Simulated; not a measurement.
# I2Sn2Na4S8, a composed functional: a self-consistent calculation at fixed positions

Program: an electronic-structure code (development build), plane waves with its own PAW datasets. The cell is a slab in vacuum. It was generated, and needn't be a real material.

## Input

Lengths are in Å, energies in eV and positions fractional. Keys for the starting density, mixing and convergence are left out.

```yaml
crystal:
  lattice:
    - [6.936781, 0.0, 0.0]
    - [3.497421, -6.023541, 0.0]
    - [0.0, 0.0, 22.927772]
  atoms:
    - { symbol: I, position: [0.94523, 0.400316, 0.041] }
    - { symbol: I, position: [0.621758, 0.13644, 0.286076] }
    - { symbol: Sn, position: [0.944524, 0.407909, 0.234052] }
    - { symbol: Sn, position: [0.637442, 0.111294, 0.471456] }
    - { symbol: Na, position: [0.67951, 0.07752, 0.099749] }
    - { symbol: Na, position: [0.316206, 0.768648, 0.351675] }
    - { symbol: Na, position: [0.282509, 0.76212, 0.159625] }
    - { symbol: Na, position: [0.958242, 0.461669, 0.403883] }
    - { symbol: S, position: [0.62373, 0.780499, 0.011648] }
    - { symbol: S, position: [0.261361, 0.497566, 0.248103] }
    - { symbol: S, position: [0.918802, 0.217351, 0.146932] }
    - { symbol: S, position: [0.60742, 0.863072, 0.380726] }
    - { symbol: S, position: [0.249891, 0.54756, 0.079989] }
    - { symbol: S, position: [0.906126, 0.193624, 0.308575] }
    - { symbol: S, position: [0.634784, 0.83247, 0.203873] }
    - { symbol: S, position: [0.280274, 0.480822, 0.469364] }
kpoints:
  mp_grid: { grid: [3, 3, 1], shift: [0.5, 0.0, 0.0] }
magnetization:
  spin_polarized: false
scf:
  occupations: { method: fermi_dirac }
  lower_state_search: "off"
hamiltonian:
  pseudopotentials: { kind: paw }
  xc: { exchange: { b88: 0.82, rpw86: 0.18 }, correlation: vwn5 }
basis:
  ecutwfc: 420
```

## Result

- Free energy: -40820.9030 eV per cell, -2551.3064 eV per atom (its zero depends on the PAW datasets)
- Energy extrapolated to zero smearing: -40820.7043 eV per cell
- Valence electrons: 146
- k-points at the start of the run: 5
- Spin: not polarised

Electrons near each atom are the smooth valence density's integral over a sphere (radii in Å: I 1.40, Sn 1.40, Na 1.40, S 1.32). The spheres may overlap, only waves up to 11 Å⁻¹ are summed, and the values aren't ionic charges.

| Atom | Electrons |
|---|---|
| I 1 | 14.90 |
| I 2 | 15.10 |
| Sn 3 | 12.22 |
| Sn 4 | 12.02 |
| Na 5 | 8.21 |
| Na 6 | 8.22 |
| Na 7 | 8.33 |
| Na 8 | 8.23 |
| S 9 | 5.02 |
| S 10 | 5.23 |
| S 11 | 5.31 |
| S 12 | 5.27 |
| S 13 | 5.07 |
| S 14 | 5.55 |
| S 15 | 5.18 |
| S 16 | 5.20 |

Long-wave Fourier components of the smooth valence density, as its integral over the cell times exp(-iG·r), in electrons:

| h k l | d, Å | Re | Im |
|---|---|---|---|
| 0 0 1 | 22.928 | 3.81 | -92.1 |
| 0 0 2 | 11.464 | -3.14 | -1.34 |
| 0 0 3 | 7.643 | 4.89 | -17.6 |
| 1 1 0 | 6.024 | -11.2 | 6.38 |
| 0 1 0 | 6.024 | -7.80 | -18.5 |
| 1 0 0 | 5.999 | 2.26 | 22.4 |
| 1 1 1 | 5.826 | -0.84 | -19.4 |
| 1 1 -1 | 5.826 | -4.72 | -21.6 |
| 0 1 1 | 5.826 | -22.3 | 5.08 |
| 0 1 -1 | 5.826 | -0.29 | 0.97 |
| 1 0 1 | 5.803 | 27.9 | -0.29 |
| 1 0 -1 | 5.803 | 4.82 | 3.41 |
| 0 0 4 | 5.732 | 15.6 | -8.07 |
| 1 1 2 | 5.333 | -15.6 | -1.41 |

This state isn't known to be the ground state.
